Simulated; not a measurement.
# Hf2Si2Se2, PBE0: a self-consistent calculation at fixed positions

Program: an electronic-structure code (development build), plane waves with its own PAW datasets. The cell matches entry 1538433 of the Crystallography Open Database, at 0.971 times its volume per atom.

## Input

Lengths are in Å, energies in eV and positions fractional. Keys for the starting density, mixing and convergence are left out.

```yaml
crystal:
  lattice:
    - [3.594333, 0.0, 0.0]
    - [0.0, 3.594333, 0.0]
    - [0.0, 0.0, 8.238251]
  atoms:
    - { symbol: Hf, position: [0.0, 0.5, 0.259] }
    - { symbol: Hf, position: [0.5, 0.0, 0.741] }
    - { symbol: Si, position: [0.0, 0.0, 0.0] }
    - { symbol: Si, position: [0.5, 0.5, 0.0] }
    - { symbol: Se, position: [0.0, 0.5, 0.615] }
    - { symbol: Se, position: [0.5, 0.0, 0.385] }
kpoints:
  mp_grid: { grid: [3, 3, 2], shift: [0, 0, 0] }
magnetization:
  spin_polarized: false
scf:
  occupations: { method: fermi_dirac, width: 0.0921 }
hamiltonian:
  pseudopotentials: { kind: paw }
  xc: pbe0
basis:
  ecutwfc: 420
```

## Result

The hybrid ran on the mesh above. Its free energy and density were then corrected to a 5×5×3 mesh, by adding the change that a PBE run showed between the two meshes.

- Free energy: -43658.8572 eV per cell, -7276.4762 eV per atom (its zero depends on the PAW datasets)
- Valence electrons: 92
- k-points at the start of the run: 6
- Spin: not polarised

Electrons near each atom are the smooth valence density's integral over a sphere (radii in Å: Hf 1.40, Si 1.40, Se 1.40). The spheres may overlap, only waves up to 11 Å⁻¹ are summed, and the values aren't ionic charges.

| Atom | Electrons |
|---|---|
| Hf 1 | 23.96 |
| Hf 2 | 23.96 |
| Si 3 | 3.61 |
| Si 4 | 3.61 |
| Se 5 | 15.29 |
| Se 6 | 15.29 |

Long-wave Fourier components of the smooth valence density, as its integral over the cell times exp(-iG·r), in electrons:

| h k l | d, Å | Re | Im |
|---|---|---|---|
| 0 0 1 | 8.238 | -18.5 | 0.00 |
| 0 0 2 | 4.119 | -33.4 | 0.00 |
| 0 1 1 | 3.294 | 0.00 | 21.4 |
| 0 1 -1 | 3.294 | 0.00 | -21.4 |
| 1 0 1 | 3.294 | 0.00 | -21.4 |
| 1 0 -1 | 3.294 | 0.00 | 21.4 |
| 0 0 3 | 2.746 | 18.4 | 0.00 |
| 0 1 2 | 2.708 | 0.00 | 16.6 |
| 0 1 -2 | 2.708 | 0.00 | -16.6 |
| 1 0 2 | 2.708 | 0.00 | -16.6 |
| 1 0 -2 | 2.708 | 0.00 | 16.6 |
| 1 1 0 | 2.542 | -48.8 | 0.00 |
| 1 -1 0 | 2.542 | -48.8 | 0.00 |
| 1 1 1 | 2.429 | 16.6 | 0.00 |

This state isn't known to be the ground state.
